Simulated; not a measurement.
# In2Sb4S8Br2, r2SCAN: a self-consistent calculation at fixed positions

Program: an electronic-structure code (development build), plane waves with its own PAW datasets. The cell matches entry 4001460 of the Crystallography Open Database, at 1.017 times its volume per atom.

## Input

Lengths are in Å, energies in eV and positions fractional. Keys for the starting density, mixing and convergence are left out.

```yaml
crystal:
  lattice:
    - [0.0, 3.889006, 0.0]
    - [10.145911, -1.944503, 0.0]
    - [-4.43761, 1.944503, -10.243171]
  atoms:
    - { symbol: In, position: [0.33668, 0.10714, 0.43378] }
    - { symbol: In, position: [0.66332, 0.89286, 0.56622] }
    - { symbol: Sb, position: [0.04659, 0.31008, 0.2169] }
    - { symbol: Sb, position: [0.95341, 0.68992, 0.7831] }
    - { symbol: Sb, position: [0.70494, 0.31292, 0.90304] }
    - { symbol: Sb, position: [0.29506, 0.68708, 0.09696] }
    - { symbol: S, position: [0.2123, 0.0764, 0.6518] }
    - { symbol: S, position: [0.7877, 0.9236, 0.3482] }
    - { symbol: S, position: [0.3195, 0.5075, 0.8685] }
    - { symbol: S, position: [0.6805, 0.4925, 0.1315] }
    - { symbol: S, position: [0.1013, 0.1779, 0.9753] }
    - { symbol: S, position: [0.8987, 0.8221, 0.0247] }
    - { symbol: S, position: [0.4634, 0.139, 0.2122] }
    - { symbol: S, position: [0.5366, 0.861, 0.7878] }
    - { symbol: Br, position: [0.89602, 0.32676, 0.53472] }
    - { symbol: Br, position: [0.10398, 0.67324, 0.46528] }
kpoints:
  mp_grid: { grid: [5, 2, 2], shift: [0.5, 0.0, 0.0] }
magnetization:
  spin_polarized: false
scf:
  occupations: { method: fermi_dirac }
  lower_state_search: "off"
hamiltonian:
  pseudopotentials: { kind: paw }
  xc: r2scan
basis:
  ecutwfc: 500
```

## Result

- Free energy: -50060.8740 eV per cell, -3128.8046 eV per atom (its zero depends on the PAW datasets)
- Energy extrapolated to zero smearing: -50060.8740 eV per cell
- Valence electrons: 148
- k-points at the start of the run: 12
- Spin: not polarised

Electrons near each atom are the smooth valence density's integral over a sphere (radii in Å: In 1.40, Sb 1.40, S 1.32, Br 1.40). The spheres may overlap, only waves up to 11 Å⁻¹ are summed, and the values aren't ionic charges.

| Atom | Electrons |
|---|---|
| In 1 | 11.35 |
| In 2 | 11.35 |
| Sb 3 | 12.91 |
| Sb 4 | 12.91 |
| Sb 5 | 12.88 |
| Sb 6 | 12.88 |
| S 7 | 5.33 |
| S 8 | 5.33 |
| S 9 | 5.30 |
| S 10 | 5.30 |
| S 11 | 5.29 |
| S 12 | 5.29 |
| S 13 | 5.29 |
| S 14 | 5.29 |
| Br 15 | 6.09 |
| Br 16 | 6.09 |

Long-wave Fourier components of the smooth valence density, as its integral over the cell times exp(-iG·r), in electrons:

| h k l | d, Å | Re | Im |
|---|---|---|---|
| 0 0 1 | 10.243 | 8.66 | 0.00 |
| 0 1 0 | 9.310 | 2.64 | 0.00 |
| 0 1 -1 | 8.863 | -11.9 | 0.00 |
| 0 1 1 | 5.832 | -41.5 | 0.00 |
| 0 1 -2 | 5.506 | -4.23 | 0.00 |
| 0 0 2 | 5.122 | 6.57 | 0.00 |
| 0 2 -1 | 5.063 | -14.0 | 0.00 |
| 0 2 0 | 4.655 | -27.2 | 0.00 |
| 0 2 -2 | 4.431 | 0.82 | 0.00 |
| 0 1 2 | 3.883 | 19.0 | 0.00 |
| 1 0 0 | 3.799 | 8.71 | 0.00 |
| 1 -1 1 | 3.799 | 8.71 | 0.00 |
| 0 1 -3 | 3.719 | -18.6 | 0.00 |
| 0 2 1 | 3.718 | -19.6 | 0.00 |

This state isn't known to be the ground state.
